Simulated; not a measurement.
# Gd2Sb2, PBEsol: a self-consistent calculation at fixed positions

Program: an electronic-structure code (development build), plane waves with its own PAW datasets. The cell is strained, with displaced atoms. It was generated, and needn't be a real material.

## Input

Lengths are in Å, energies in eV and positions fractional. Keys for the starting density, mixing and convergence are left out.

```yaml
crystal:
  lattice:
    - [-3.197358, 6.268154, 3.032577]
    - [3.13924, -0.054841, 3.084141]
    - [3.121823, 3.115021, -0.037423]
  atoms:
    - { symbol: Gd, position: [0.982907, 0.955748, 0.9996] }
    - { symbol: Gd, position: [0.449608, 0.521996, 0.943131] }
    - { symbol: Sb, position: [0.205264, 0.750944, 0.571094] }
    - { symbol: Sb, position: [0.731462, 0.259635, 0.495486] }
kpoints:
  mp_grid: { grid: [3, 5, 5], shift: [0.0, 0.5, 0.5] }
magnetization:
  spin_polarized: false
scf:
  occupations: { method: gaussian, width: 0.1565 }
  lower_state_search: "off"
hamiltonian:
  pseudopotentials: { kind: paw }
  xc: pbesol
basis:
  ecutwfc: 420
```

## Result

- Free energy: -31260.9442 eV per cell, -7815.2361 eV per atom (its zero depends on the PAW datasets)
- Energy extrapolated to zero smearing: -31260.4416 eV per cell
- Valence electrons: 66
- k-points at the start of the run: 38
- Spin: not polarised

Electrons near each atom are the smooth valence density's integral over a sphere (radii in Å: Gd 1.40, Sb 1.40). The spheres may overlap, only waves up to 11 Å⁻¹ are summed, and the values aren't ionic charges.

| Atom | Electrons |
|---|---|
| Gd 1 | 15.92 |
| Gd 2 | 15.84 |
| Sb 3 | 13.40 |
| Sb 4 | 13.21 |

Long-wave Fourier components of the smooth valence density, as the integral over the cell of the density times exp(-iG·r), in electrons:

| h k l | d, Å | Re | Im |
|---|---|---|---|
| 1 0 0 | 7.209 | 2.91 | -2.82 |
| 1 0 1 | 3.787 | 5.99 | -6.44 |
| 0 1 1 | 3.759 | -4.50 | 1.80 |
| 0 1 0 | 3.759 | -0.93 | 5.20 |
| 1 -1 0 | 3.645 | 2.79 | -1.49 |
| 0 0 1 | 3.619 | 3.86 | 8.47 |
| 2 0 0 | 3.605 | 2.83 | 1.87 |
| 1 1 1 | 3.561 | 1.19 | 11.6 |
| 1 -1 -1 | 3.145 | 37.6 | 6.78 |
| 2 0 1 | 3.138 | 34.7 | 14.8 |
| 1 1 0 | 3.090 | 38.4 | 8.93 |
| 2 -1 0 | 2.908 | 0.76 | -8.82 |
| 1 0 -1 | 2.869 | -5.04 | -0.63 |
| 2 1 1 | 2.823 | 2.99 | -2.61 |

This state isn't known to be the ground state. Spin polarisation was switched off, and a magnetic state may lie much lower.
